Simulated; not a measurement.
# Ir, PBE: a self-consistent calculation at fixed positions

Program: an electronic-structure code (development build), plane waves with its own PAW datasets. The system is an isolated atom, molecule or cluster in a periodic box.

## Input

Lengths are in Å, energies in eV and positions fractional. Keys for the starting density, mixing and convergence are left out.

```yaml
crystal:
  lattice:
    - [9.408125, 0.0, 0.0]
    - [0.0, 10.196735, 0.0]
    - [0.0, 0.0, 11.297249]
  atoms:
    - { symbol: Ir, position: [0.096031, 0.406825, 0.61873] }
kpoints:
  mp_grid: { grid: [1, 1, 1], shift: [0.0, 0.0, 0.0] }
magnetization:
  spin_polarized: false
scf:
  occupations: { method: fermi_dirac }
  lower_state_search: "off"
hamiltonian:
  pseudopotentials: { kind: paw }
  xc: pbe
basis:
  ecutwfc: 420
```

## Result

- Free energy: -11927.0847 eV per cell, -11927.0847 eV per atom (its zero depends on the PAW datasets)
- Energy extrapolated to zero smearing: -11926.7529 eV per cell
- Valence electrons: 17
- k-points at the start of the run: 1
- Spin: not polarised

Electrons near each atom are the smooth valence density's integral over a sphere (radii in Å: Ir 1.40). The spheres may overlap, only waves up to 11 Å⁻¹ are summed, and the values aren't ionic charges.

| Atom | Electrons |
|---|---|
| Ir 1 | 15.28 |

Long-wave Fourier components of the smooth valence density, as its integral over the cell times exp(-iG·r), in electrons:

| h k l | d, Å | Re | Im |
|---|---|---|---|
| 0 0 1 | 11.297 | -11.9 | 11.0 |
| 0 1 0 | 10.197 | -13.4 | -8.90 |
| 1 0 0 | 9.408 | 13.1 | -9.05 |
| 0 1 1 | 7.569 | 15.2 | -2.47 |
| 0 1 -1 | 7.569 | 3.66 | 15.0 |
| 1 0 1 | 7.229 | -3.36 | 14.9 |
| 1 0 -1 | 7.229 | -15.1 | -2.17 |
| 1 1 0 | 6.915 | -15.1 | 0.27 |
| 1 -1 0 | 6.915 | -5.65 | 14.1 |
| 1 1 1 | 5.898 | 10.5 | -10.1 |
| 1 1 -1 | 5.898 | 10.8 | 9.67 |
| 1 -1 1 | 5.898 | -5.18 | -13.6 |
| 1 -1 -1 | 5.898 | 13.1 | -6.23 |
| 0 0 2 | 5.649 | 1.13 | -14.3 |

This state isn't known to be the ground state.
